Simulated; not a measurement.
# HTe, r2SCAN: a self-consistent calculation at fixed positions

Program: an electronic-structure code (development build), plane waves with its own PAW datasets. The system is an isolated atom, molecule or cluster in a periodic box.

## Input

Lengths are in Å, energies in eV and positions fractional. Keys for the starting density, mixing and convergence are left out.

```yaml
crystal:
  lattice:
    - [12.136924, 0.0, 0.0]
    - [0.0, 12.136924, 0.0]
    - [0.0, 0.0, 12.136924]
  atoms:
    - { symbol: H, position: [0.5, 0.5, 0.431974046], spin: 1.0 }
    - { symbol: Te, position: [0.5, 0.5, 0.568025954] }
kpoints:
  mp_grid: { grid: [1, 1, 1], shift: [0.0, 0.0, 0.0] }
magnetization:
  spin_polarized: true
scf:
  occupations: { method: fermi_dirac, width: 0.0872 }
hamiltonian:
  pseudopotentials: { kind: paw }
  xc: r2scan
basis:
  ecutwfc: 500
```

## Result

- Free energy: -7009.1381 eV per cell, -3504.5691 eV per atom (its zero depends on the PAW datasets)
- Energy extrapolated to zero smearing: -7009.1324 eV per cell
- Valence electrons: 17
- k-points at the start of the run: 1 (the crystal's symmetry wasn't imposed)
- Spin: collinear
- Total spin moment of the cell: about 1.0 μB

Electrons near each atom are the smooth valence density's integral over a sphere (radii in Å: H 0.66, Te 1.40). The spheres may overlap, only waves up to 11 Å⁻¹ are summed, and the values aren't ionic charges. The spin moments are the program's own, from other spheres that don't overlap.

| Atom | Electrons | Spin moment, μB |
|---|---|---|
| H 1 | 0.67 | -0.01 |
| Te 2 | 14.05 | 0.06 |

Long-wave Fourier components of the smooth valence density, as its integral over the cell times exp(-iG·r), in electrons:

| h k l | d, Å | Re | Im |
|---|---|---|---|
| 0 0 1 | 12.137 | -14.9 | 6.00 |
| 0 1 0 | 12.137 | -16.3 | 0.00 |
| 1 0 0 | 12.137 | -16.3 | 0.00 |
| 0 1 1 | 8.582 | 14.3 | -5.75 |
| 0 1 -1 | 8.582 | 14.3 | 5.75 |
| 1 0 1 | 8.582 | 14.3 | -5.75 |
| 1 0 -1 | 8.582 | 14.3 | 5.75 |
| 1 1 0 | 8.582 | 15.8 | 0.00 |
| 1 -1 0 | 8.582 | 15.6 | 0.00 |
| 1 1 1 | 7.007 | -13.9 | 5.56 |
| 1 1 -1 | 7.007 | -13.9 | -5.56 |
| 1 -1 1 | 7.007 | -13.7 | 5.49 |
| 1 -1 -1 | 7.007 | -13.7 | -5.49 |
| 0 0 2 | 6.069 | 9.65 | -9.76 |

This state isn't known to be the ground state.
